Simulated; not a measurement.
# C3Mo2Ho2, PBE: a self-consistent calculation at fixed positions

Program: an electronic-structure code (development build), plane waves with its own PAW datasets. The cell matches entry 1521828 of the Crystallography Open Database, at 1.001 times its volume per atom.

## Input

Lengths are in Å, energies in eV and positions fractional. Keys for the starting density, mixing and convergence are left out.

```yaml
crystal:
  lattice:
    - [0.0, 3.321861, 0.0]
    - [5.810731, -1.660931, 0.0]
    - [2.08532, 0.0, -5.266105]
  atoms:
    - { symbol: C, position: [0.7501, 0.5002, 0.7278] }
    - { symbol: C, position: [0.2499, 0.4998, 0.2722] }
    - { symbol: C, position: [0.0, 0.0, 0.0] }
    - { symbol: Mo, position: [0.1511, 0.3022, 0.6689] }
    - { symbol: Mo, position: [0.8489, 0.6978, 0.3311] }
    - { symbol: Ho, position: [0.3902, 0.7804, 0.8301] }
    - { symbol: Ho, position: [0.6098, 0.2196, 0.1699] }
kpoints:
  mp_grid: { grid: [6, 4, 4], shift: [0.0, 0.5, 0.5] }
magnetization:
  spin_polarized: false
scf:
  occupations: { method: fermi_dirac }
  lower_state_search: "off"
hamiltonian:
  pseudopotentials: { kind: paw }
  xc: pbe
basis:
  ecutwfc: 420
```

## Result

- Free energy: -33300.4798 eV per cell, -4757.2114 eV per atom (its zero depends on the PAW datasets)
- Energy extrapolated to zero smearing: -33299.8499 eV per cell
- Valence electrons: 82
- k-points at the start of the run: 48
- Spin: not polarised

Electrons near each atom are the smooth valence density's integral over a sphere (radii in Å: C 1.06, Mo 1.40, Ho 1.40). The spheres may overlap, only waves up to 11 Å⁻¹ are summed, and the values aren't ionic charges.

| Atom | Electrons |
|---|---|
| C 1 | 3.91 |
| C 2 | 3.91 |
| C 3 | 3.91 |
| Mo 4 | 13.03 |
| Mo 5 | 13.03 |
| Ho 6 | 19.12 |
| Ho 7 | 19.12 |

Long-wave Fourier components of the smooth valence density, as its integral over the cell times exp(-iG·r), in electrons:

| h k l | d, Å | Re | Im |
|---|---|---|---|
| 0 1 0 | 5.403 | -4.00 | 0.00 |
| 0 0 1 | 5.266 | 8.70 | 0.00 |
| 0 1 1 | 4.744 | -1.00 | 0.00 |
| 0 1 -1 | 3.224 | 19.3 | 0.00 |
| 1 0 0 | 3.175 | -9.65 | 0.00 |
| 1 -1 0 | 3.175 | -9.65 | 0.00 |
| 0 2 1 | 2.871 | -20.9 | 0.00 |
| 1 0 1 | 2.859 | 8.83 | 0.00 |
| 1 -1 -1 | 2.859 | 8.83 | 0.00 |
| 0 1 2 | 2.809 | -26.6 | 0.00 |
| 0 2 0 | 2.701 | -27.7 | 0.00 |
| 0 0 2 | 2.633 | -21.9 | 0.00 |
| 1 0 -1 | 2.598 | -29.6 | 0.00 |
| 1 -1 1 | 2.598 | -29.6 | 0.00 |

This state isn't known to be the ground state.
